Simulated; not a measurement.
# LuNaS2, r2SCAN: a self-consistent calculation at fixed positions

Program: an electronic-structure code (development build), plane waves with its own PAW datasets. The cell is a known structure type with other elements put in, then strained and with its atoms displaced. It was generated, and needn't be a real material.

## Input

Lengths are in Å, energies in eV and positions fractional. Keys for the starting density, mixing and convergence are left out.

```yaml
crystal:
  lattice:
    - [3.811866, -0.017594, 0.076381]
    - [-1.92117, 3.277608, -0.01359]
    - [-1.775443, 1.148819, 6.697786]
  atoms:
    - { symbol: Lu, position: [0.562362, 0.568356, 0.513725] }
    - { symbol: Na, position: [0.988111, 0.976576, 0.030786] }
    - { symbol: S, position: [0.207702, 0.773235, 0.720845] }
    - { symbol: S, position: [0.743276, 0.271509, 0.279125] }
kpoints:
  mp_grid: { grid: [6, 6, 3], shift: [0.5, 0.5, 0.5] }
magnetization:
  spin_polarized: false
scf:
  occupations: { method: fermi_dirac, width: 0.0408 }
  lower_state_search: "off"
hamiltonian:
  pseudopotentials: { kind: paw }
  xc: r2scan
basis:
  ecutwfc: 500
```

## Result

- Free energy: -18051.9846 eV per cell, -4512.9961 eV per atom (its zero depends on the PAW datasets)
- Energy extrapolated to zero smearing: -18051.9846 eV per cell
- Valence electrons: 46
- k-points at the start of the run: 54
- Spin: not polarised

Electrons near each atom are the smooth valence density's integral over a sphere (radii in Å: Lu 1.40, Na 1.40, S 1.32). The spheres may overlap, only waves up to 11 Å⁻¹ are summed, and the values aren't ionic charges.

| Atom | Electrons |
|---|---|
| Lu 1 | 23.01 |
| Na 2 | 8.30 |
| S 3 | 5.54 |
| S 4 | 5.50 |

Long-wave Fourier components of the smooth valence density, as its integral over the cell times exp(-iG·r), in electrons:

| h k l | d, Å | Re | Im |
|---|---|---|---|
| 0 0 1 | 6.723 | -16.4 | 0.34 |
| 0 0 2 | 3.362 | 18.4 | -5.78 |
| 1 0 0 | 3.257 | -9.04 | 7.50 |
| 1 -1 -1 | 3.248 | -10.6 | -1.27 |
| 0 1 0 | 3.219 | -9.43 | 8.45 |
| 1 -1 0 | 3.167 | 18.8 | -1.58 |
| 0 1 1 | 3.123 | 16.4 | -8.21 |
| 1 0 -1 | 3.079 | 17.6 | -4.37 |
| 1 0 1 | 2.803 | 25.6 | -7.62 |
| 1 -1 -2 | 2.731 | 26.1 | 6.63 |
| 0 1 -1 | 2.724 | 25.6 | -3.94 |
| 1 -1 1 | 2.591 | -8.44 | -0.51 |
| 0 1 2 | 2.559 | -5.36 | 7.15 |
| 1 0 -2 | 2.493 | -8.46 | 6.24 |

This state isn't known to be the ground state.
